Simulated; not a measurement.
# GeInP6, PBE: a self-consistent calculation at fixed positions

Program: an electronic-structure code (development build), plane waves with its own PAW datasets. The cell is a crystal's, with a point defect. It was generated, and needn't be a real material.

## Input

Lengths are in Å, energies in eV and positions fractional. Keys for the starting density, mixing and convergence are left out.

```yaml
crystal:
  lattice:
    - [3.593499, 2.085166, 3.423149]
    - [-3.613582, 2.155429, 3.399995]
    - [0.050809, -4.165904, 3.362828]
  atoms:
    - { symbol: Ge, position: [0.291711, 0.279272, 0.301731] }
    - { symbol: In, position: [0.765626, 0.724182, 0.706691] }
    - { symbol: P, position: [0.843165, 0.209216, 0.769311] }
    - { symbol: P, position: [0.79497, 0.789785, 0.250548] }
    - { symbol: P, position: [0.26769, 0.77109, 0.848626] }
    - { symbol: P, position: [0.214479, 0.75856, 0.203239] }
    - { symbol: P, position: [0.693638, 0.217853, 0.249381] }
    - { symbol: P, position: [0.233712, 0.168995, 0.775493] }
kpoints:
  mp_grid: { grid: [4, 4, 4], shift: [0.5, 0.0, 0.5] }
magnetization:
  spin_polarized: false
scf:
  occupations: { method: fermi_dirac }
  lower_state_search: "off"
hamiltonian:
  pseudopotentials: { kind: paw }
  xc: pbe
basis:
  ecutwfc: 420
```

## Result

- Free energy: -14424.8307 eV per cell, -1803.1038 eV per atom (its zero depends on the PAW datasets)
- Energy extrapolated to zero smearing: -14424.7995 eV per cell
- Valence electrons: 57
- k-points at the start of the run: 32
- Spin: not polarised

Electrons near each atom are the smooth valence density's integral over a sphere (radii in Å: Ge 1.40, In 1.40, P 1.39). The spheres may overlap, only waves up to 11 Å⁻¹ are summed, and the values aren't ionic charges.

| Atom | Electrons |
|---|---|
| Ge 1 | 13.00 |
| In 2 | 11.51 |
| P 3 | 4.57 |
| P 4 | 4.65 |
| P 5 | 5.15 |
| P 6 | 5.03 |
| P 7 | 4.59 |
| P 8 | 4.82 |

Long-wave Fourier components of the smooth valence density, as its integral over the cell times exp(-iG·r), in electrons:

| h k l | d, Å | Re | Im |
|---|---|---|---|
| 0 1 0 | 5.365 | 1.00 | -0.94 |
| 1 0 0 | 5.327 | 0.41 | -1.97 |
| 0 0 1 | 5.312 | -2.57 | -1.86 |
| 1 1 0 | 3.986 | -13.4 | 4.27 |
| 1 0 1 | 3.958 | -12.7 | 3.07 |
| 0 1 1 | 3.910 | -12.0 | 4.03 |
| 0 1 -1 | 3.653 | 14.9 | 1.23 |
| 1 -1 0 | 3.603 | 14.7 | -3.37 |
| 1 0 -1 | 3.592 | 14.1 | -5.72 |
| 1 1 1 | 3.395 | 16.8 | -0.91 |
| 1 1 -1 | 3.016 | -2.12 | -2.63 |
| 1 -1 1 | 3.010 | -6.72 | -0.82 |
| 1 -1 -1 | 2.955 | -6.21 | 2.16 |
| 0 2 0 | 2.683 | -21.8 | -0.05 |

This state isn't known to be the ground state.
